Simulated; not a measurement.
# PbO3H6, r2SCAN: a self-consistent calculation at fixed positions

Program: an electronic-structure code (development build), plane waves with its own PAW datasets. The system is an isolated atom, molecule or cluster in a periodic box.

## Input

Lengths are in Å, energies in eV and positions fractional. Keys for the starting density, mixing and convergence are left out.

```yaml
crystal:
  lattice:
    - [14.63309, 0.0, 0.0]
    - [0.0, 14.63309, 0.0]
    - [0.0, 0.0, 14.63309]
  atoms:
    - { symbol: Pb, position: [0.5, 0.5, 0.5] }
    - { symbol: O, position: [0.629926451, 0.5, 0.553375971] }
    - { symbol: H, position: [0.646564231, 0.5, 0.61754215] }
    - { symbol: H, position: [0.686867406, 0.5, 0.519437172] }
    - { symbol: O, position: [0.435036774, 0.612519607, 0.553375971] }
    - { symbol: H, position: [0.426717885, 0.626928347, 0.61754215] }
    - { symbol: H, position: [0.406566297, 0.66183192, 0.519437172] }
    - { symbol: O, position: [0.435036774, 0.387480393, 0.553375971] }
    - { symbol: H, position: [0.426717885, 0.373071653, 0.61754215] }
    - { symbol: H, position: [0.406566297, 0.33816808, 0.519437172] }
kpoints:
  mp_grid: { grid: [1, 1, 1], shift: [0.0, 0.0, 0.0] }
magnetization:
  spin_polarized: false
scf:
  occupations: { method: fermi_dirac }
  lower_state_search: "off"
hamiltonian:
  pseudopotentials: { kind: paw }
  xc: r2scan
basis:
  ecutwfc: 500
```

## Result

- Free energy: -13715.7127 eV per cell, -1371.5713 eV per atom (its zero depends on the PAW datasets)
- Energy extrapolated to zero smearing: -13715.6745 eV per cell
- Valence electrons: 38
- k-points at the start of the run: 1
- Spin: not polarised

Electrons near each atom are the smooth valence density's integral over a sphere (radii in Å: Pb 1.40, O 0.95, H 0.66). The spheres may overlap, only waves up to 11 Å⁻¹ are summed, and the values aren't ionic charges.

| Atom | Electrons |
|---|---|
| Pb 1 | 12.35 |
| O 2 | 6.07 |
| H 3 | 1.02 |
| H 4 | 1.04 |
| O 5 | 6.07 |
| H 6 | 1.02 |
| H 7 | 1.04 |
| O 8 | 6.07 |
| H 9 | 1.02 |
| H 10 | 1.04 |

Long-wave Fourier components of the smooth valence density, as its integral over the cell times exp(-iG·r), in electrons:

| h k l | d, Å | Re | Im |
|---|---|---|---|
| 0 0 1 | 14.633 | -35.2 | 8.29 |
| 0 1 0 | 14.633 | -32.8 | 0.00 |
| 1 0 0 | 14.633 | -32.8 | -0.63 |
| 0 1 1 | 10.347 | 30.5 | -6.68 |
| 0 1 -1 | 10.347 | 30.5 | 6.68 |
| 1 0 1 | 10.347 | 30.7 | -6.10 |
| 1 0 -1 | 10.347 | 30.3 | 7.26 |
| 1 1 0 | 10.347 | 28.3 | -1.16 |
| 1 -1 0 | 10.347 | 28.3 | -1.16 |
| 1 1 1 | 8.448 | -26.0 | 6.34 |
| 1 1 -1 | 8.448 | -26.8 | -4.22 |
| 1 -1 1 | 8.448 | -26.0 | 6.34 |
| 1 -1 -1 | 8.448 | -26.8 | -4.22 |
| 0 0 2 | 7.316 | 28.2 | -13.9 |

This state isn't known to be the ground state.
